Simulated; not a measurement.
# In2Au4Pr2, r2SCAN +U: a self-consistent calculation at fixed positions

Program: an electronic-structure code (development build), plane waves with its own PAW datasets. The cell matches entry 1510426 of the Crystallography Open Database, at 0.967 times its volume per atom.

## Input

Lengths are in Å, energies in eV and positions fractional. Keys for the starting density, mixing and convergence are left out.

```yaml
crystal:
  lattice:
    - [3.48856367, 3.48856367, 6.97712735]
    - [6.97712735, 3.48856367, 3.48856367]
    - [3.48856367, 6.97712735, 3.48856367]
  atoms:
    - { symbol: In, position: [0.0, 0.0, 0.0], spin: 0.0 }
    - { symbol: In, position: [0.5, 0.5, 0.5], spin: 0.0 }
    - { symbol: Au, position: [0.125, 0.125, 0.125], spin: 0.0 }
    - { symbol: Au, position: [0.625, 0.625, 0.625], spin: 0.0 }
    - { symbol: Au, position: [0.375, 0.375, 0.375], spin: 0.0 }
    - { symbol: Au, position: [0.875, 0.875, 0.875], spin: 0.0 }
    - { symbol: Pr, position: [0.25, 0.25, 0.25], spin: 2.0 }
    - { symbol: Pr, position: [0.75, 0.75, 0.75], spin: 2.0 }
kpoints:
  mp_grid: { grid: [4, 4, 4], shift: [0.5, 0.5, 0.5] }
magnetization:
  spin_polarized: true
scf:
  occupations: { method: methfessel_paxton, width: 0.1242 }
hamiltonian:
  pseudopotentials: { kind: paw }
  xc: r2scan
  hubbard:
    projectors: all-electron-ortho-atomic
    sites: [{ species: Pr, l: f, u_eff: 5.49 }]
basis:
  ecutwfc: 500
```

## Result

- Free energy: -77779.7982 eV per cell, -9722.4748 eV per atom (its zero depends on the PAW datasets)
- Energy extrapolated to zero smearing: -77779.7977 eV per cell
- Valence electrons: 128
- k-points at the start of the run: 32 (the crystal's symmetry wasn't imposed)
- Spin: collinear
- Total spin moment of the cell: about 4.2 μB

Electrons near each atom are the smooth valence density's integral over a sphere (radii in Å: In 1.40, Au 1.40, Pr 1.40). The spheres may overlap, only waves up to 11 Å⁻¹ are summed, and the values aren't ionic charges. The spin moments are the program's own, from other spheres that don't overlap.

| Atom | Electrons | Spin moment, μB |
|---|---|---|
| In 1 | 11.46 | 0.00 |
| In 2 | 11.46 | 0.00 |
| Au 3 | 17.95 | 0.00 |
| Au 4 | 17.95 | 0.00 |
| Au 5 | 17.95 | 0.00 |
| Au 6 | 17.95 | 0.00 |
| Pr 7 | 10.45 | 2.01 |
| Pr 8 | 10.45 | 2.01 |

Long-wave Fourier components of the smooth valence density, as the integral over the cell of the density times exp(-iG·r), in electrons:

| h k l | d, Å | Re | Im |
|---|---|---|---|
| 0 1 1 | 4.028 | 3.12 | 0.00 |
| 1 0 1 | 4.028 | 3.11 | 0.00 |
| 1 1 0 | 4.028 | 3.11 | 0.00 |
| 2 2 2 | 4.028 | 3.12 | 0.00 |
| 1 1 2 | 3.489 | -22.4 | 0.00 |
| 2 1 1 | 3.489 | -22.4 | 0.00 |
| 1 2 1 | 3.489 | -22.4 | 0.00 |
| 1 0 -1 | 2.467 | 58.6 | 0.00 |
| 0 1 -1 | 2.467 | 58.6 | 0.00 |
| 1 -1 0 | 2.467 | 58.6 | 0.00 |
| 2 3 3 | 2.467 | 58.5 | 0.00 |
| 3 2 3 | 2.467 | 58.6 | 0.00 |
| 3 3 2 | 2.467 | 58.6 | 0.00 |
| 1 0 2 | 2.359 | 0.00 | -0.02 |

This state isn't known to be the ground state. An open f shell has many self-consistent states, and a run often ends in a higher one.
